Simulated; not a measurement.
# Ga8Sc3Tm, PBE: a self-consistent calculation at fixed positions

Program: an electronic-structure code (development build), plane waves with its own PAW datasets. The cell is a crystal's, with a point defect. It was generated, and needn't be a real material.

## Input

Lengths are in Å, energies in eV and positions fractional. Keys for the starting density, mixing and convergence are left out.

```yaml
crystal:
  lattice:
    - [-0.0049, 8.251966, -0.002768]
    - [6.687428, -2.06697, 0.004937]
    - [-0.002706, 0.001433, -4.265634]
  atoms:
    - { symbol: Ga, position: [0.093556, 0.430957, 0.490759] }
    - { symbol: Ga, position: [0.606157, 0.409528, 0.564079] }
    - { symbol: Ga, position: [0.420303, 0.624121, 0.537841] }
    - { symbol: Ga, position: [0.892513, 0.574936, 0.508588] }
    - { symbol: Sc, position: [0.18622, 0.735797, 0.963061] }
    - { symbol: Sc, position: [0.66493, 0.720784, 0.042993] }
    - { symbol: Sc, position: [0.312961, 0.263492, 0.980061] }
    - { symbol: Tm, position: [0.823666, 0.268422, 0.038133] }
    - { symbol: Ga, position: [0.251762, 0.02561, 0.521446] }
    - { symbol: Ga, position: [0.762771, 0.999224, 0.50241] }
    - { symbol: Ga, position: [0.97521, 0.979953, 0.963792] }
    - { symbol: Ga, position: [0.509672, 0.003994, 0.024413] }
kpoints:
  mp_grid: { grid: [3, 3, 4], shift: [0.5, 0.0, 0.0] }
magnetization:
  spin_polarized: false
scf:
  occupations: { method: fermi_dirac }
  lower_state_search: "off"
hamiltonian:
  pseudopotentials: { kind: paw }
  xc: pbe
basis:
  ecutwfc: 420
```

## Result

- Free energy: -49586.1865 eV per cell, -4132.1822 eV per atom (its zero depends on the PAW datasets)
- Energy extrapolated to zero smearing: -49585.9282 eV per cell
- Valence electrons: 160
- k-points at the start of the run: 19
- Spin: not polarised

Electrons near each atom are the smooth valence density's integral over a sphere (radii in Å: Ga 1.40, Sc 1.40, Tm 1.40). The spheres may overlap, only waves up to 11 Å⁻¹ are summed, and the values aren't ionic charges.

| Atom | Electrons |
|---|---|
| Ga 1 | 12.24 |
| Ga 2 | 12.18 |
| Ga 3 | 12.07 |
| Ga 4 | 12.34 |
| Sc 5 | 9.54 |
| Sc 6 | 9.61 |
| Sc 7 | 9.54 |
| Tm 8 | 21.12 |
| Ga 9 | 12.02 |
| Ga 10 | 12.06 |
| Ga 11 | 12.10 |
| Ga 12 | 12.08 |

Long-wave Fourier components of the smooth valence density, as its integral over the cell times exp(-iG·r), in electrons:

| h k l | d, Å | Re | Im |
|---|---|---|---|
| 1 0 0 | 7.883 | 4.65 | 14.6 |
| 0 1 0 | 6.686 | 1.61 | -9.66 |
| 1 -1 0 | 6.059 | -11.6 | 4.84 |
| 1 1 0 | 4.486 | 8.02 | -8.64 |
| 0 0 1 | 4.266 | 0.08 | 5.30 |
| 2 -1 0 | 3.944 | -20.6 | -6.43 |
| 2 0 0 | 3.941 | -11.5 | 10.6 |
| 1 0 1 | 3.752 | 9.61 | 6.32 |
| 1 0 -1 | 3.751 | -4.30 | 10.4 |
| 0 1 -1 | 3.598 | 31.0 | -7.52 |
| 0 1 1 | 3.594 | 24.8 | -11.8 |
| 1 -1 1 | 3.490 | -1.62 | 11.4 |
| 1 -1 -1 | 3.486 | -14.4 | -3.06 |
| 1 -2 0 | 3.469 | 8.73 | -9.26 |

This state isn't known to be the ground state.
